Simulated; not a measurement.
# Br6K2MnO, PBE: a self-consistent calculation at fixed positions

Program: an electronic-structure code (development build), plane waves with its own PAW datasets. The cell is a crystal's, with a point defect. It was generated, and needn't be a real material.

## Input

Lengths are in Å, energies in eV and positions fractional. Keys for the starting density, mixing and convergence are left out.

```yaml
crystal:
  lattice:
    - [0.044096, 5.126754, 5.043682]
    - [5.184683, -0.077924, 5.165703]
    - [5.139844, 5.203936, -0.033086]
  atoms:
    - { symbol: Br, position: [0.770924, 0.232672, 0.195823] }
    - { symbol: Br, position: [0.244971, 0.710593, 0.247054] }
    - { symbol: Br, position: [0.213127, 0.771586, 0.749479] }
    - { symbol: Br, position: [0.779088, 0.276248, 0.750829] }
    - { symbol: Br, position: [0.241991, 0.265054, 0.8041] }
    - { symbol: Br, position: [0.754977, 0.828025, 0.231632] }
    - { symbol: K, position: [0.238673, 0.260216, 0.237305] }
    - { symbol: K, position: [0.766896, 0.794872, 0.768283] }
    - { symbol: Mn, position: [0.039501, 0.982951, 0.007242] }
    - { symbol: O, position: [0.406218, 0.386274, 0.440189] }
kpoints:
  mp_grid: { grid: [3, 3, 3], shift: [0.0, 0.5, 0.0] }
magnetization:
  spin_polarized: true
scf:
  occupations: { method: fermi_dirac }
hamiltonian:
  pseudopotentials: { kind: paw }
  xc: pbe
basis:
  ecutwfc: 420
```

## Result

- Free energy: -24245.0594 eV per cell, -2424.5059 eV per atom (its zero depends on the PAW datasets)
- Energy extrapolated to zero smearing: -24245.0092 eV per cell
- Valence electrons: 81
- k-points at the start of the run: 14
- Spin: collinear
- Total spin moment of the cell: about 3.2 μB

Electrons near each atom are the smooth valence density's integral over a sphere (radii in Å: Br 1.40, K 1.40, Mn 1.40, O 0.95). The spheres may overlap, only waves up to 11 Å⁻¹ are summed, and the values aren't ionic charges. The spin moments are the program's own, from other spheres that don't overlap.

| Atom | Electrons | Spin moment, μB |
|---|---|---|
| Br 1 | 6.13 | 0.00 |
| Br 2 | 6.13 | 0.00 |
| Br 3 | 6.11 | 0.02 |
| Br 4 | 6.06 | 0.00 |
| Br 5 | 6.02 | -0.01 |
| Br 6 | 6.17 | -0.01 |
| K 7 | 7.81 | 0.00 |
| K 8 | 7.80 | 0.00 |
| Mn 9 | 14.66 | 2.92 |
| O 10 | 5.37 | -0.08 |

Long-wave Fourier components of the smooth valence density, as its integral over the cell times exp(-iG·r), in electrons:

| h k l | d, Å | Re | Im |
|---|---|---|---|
| 0 1 0 | 6.046 | 11.8 | -3.27 |
| 0 0 1 | 5.976 | 14.0 | -2.53 |
| 1 1 1 | 5.926 | 14.4 | -6.66 |
| 1 0 0 | 5.858 | 13.2 | -6.21 |
| 1 0 1 | 5.202 | 11.6 | 3.19 |
| 0 1 1 | 5.140 | 11.7 | 3.07 |
| 1 1 0 | 5.119 | 11.3 | 8.83 |
| 0 1 -1 | 3.705 | 20.6 | 1.23 |
| 1 2 1 | 3.659 | 11.3 | 1.72 |
| 1 1 2 | 3.657 | 11.6 | -6.97 |
| 1 -1 0 | 3.656 | 19.3 | -0.15 |
| 1 0 -1 | 3.596 | 20.7 | -1.90 |
| 2 1 1 | 3.595 | 11.2 | 1.88 |
| 1 -1 1 | 3.160 | 9.82 | -4.68 |

This state isn't known to be the ground state.
